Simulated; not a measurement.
# NPr, a composed functional: a self-consistent calculation at fixed positions

Program: an electronic-structure code (development build), plane waves with its own PAW datasets. The cell is a known structure type with other elements put in, at an estimated volume. It was generated, and needn't be a real material.

## Input

Lengths are in Å, energies in eV and positions fractional. Keys for the starting density, mixing and convergence are left out.

```yaml
crystal:
  lattice:
    - [0.0, 2.617471, 2.617471]
    - [2.617471, 0.0, 2.617471]
    - [2.617471, 2.617471, 0.0]
  atoms:
    - { symbol: "N", position: [0.5, 0.5, 0.5] }
    - { symbol: Pr, position: [0.0, 0.0, 0.0] }
kpoints:
  mp_grid: { grid: [4, 4, 4], shift: [0, 0, 0] }
magnetization:
  spin_polarized: false
scf:
  occupations: { method: cold, width: 0.2996 }
hamiltonian:
  pseudopotentials: { kind: paw }
  xc: { exchange: pbe, correlation: pbe, exx: { coeff: 0.263 } }
basis:
  ecutwfc: 420
```

## Result

The hybrid ran on the mesh above. Its free energy and density were then corrected to a 6×6×6 mesh, by adding the change that a PBE run showed between the two meshes.

- Free energy: -7321.8684 eV per cell, -3660.9342 eV per atom (its zero depends on the PAW datasets)
- Valence electrons: 18
- k-points at the start of the run: 8
- Spin: not polarised

Electrons near each atom are the smooth valence density's integral over a sphere (radii in Å: N 1.02, Pr 1.40). The spheres may overlap, only waves up to 11 Å⁻¹ are summed, and the values aren't ionic charges.

| Atom | Electrons |
|---|---|
| N 1 | 4.76 |
| Pr 2 | 10.36 |

Long-wave Fourier components of the smooth valence density, as its integral over the cell times exp(-iG·r), in electrons:

| h k l | d, Å | Re | Im |
|---|---|---|---|
| 0 0 1 | 3.022 | 2.09 | 0.00 |
| 0 1 0 | 3.022 | 2.09 | 0.00 |
| 1 0 0 | 3.022 | 2.09 | 0.00 |
| 1 1 1 | 3.022 | 2.09 | 0.00 |
| 0 1 1 | 2.618 | 7.60 | 0.00 |
| 1 0 1 | 2.618 | 7.60 | 0.00 |
| 1 1 0 | 2.618 | 7.60 | 0.00 |
| 1 2 1 | 1.851 | 3.54 | 0.00 |
| 2 1 1 | 1.851 | 3.54 | 0.00 |
| 0 1 -1 | 1.851 | 3.54 | 0.00 |
| 1 0 -1 | 1.851 | 3.54 | 0.00 |
| 1 1 2 | 1.851 | 3.54 | 0.00 |
| 1 -1 0 | 1.851 | 3.54 | 0.00 |
| 0 1 2 | 1.578 | -0.28 | 0.00 |

A later search on this cell and these settings reached a state 99 meV per atom lower, so the state above isn't the ground state.
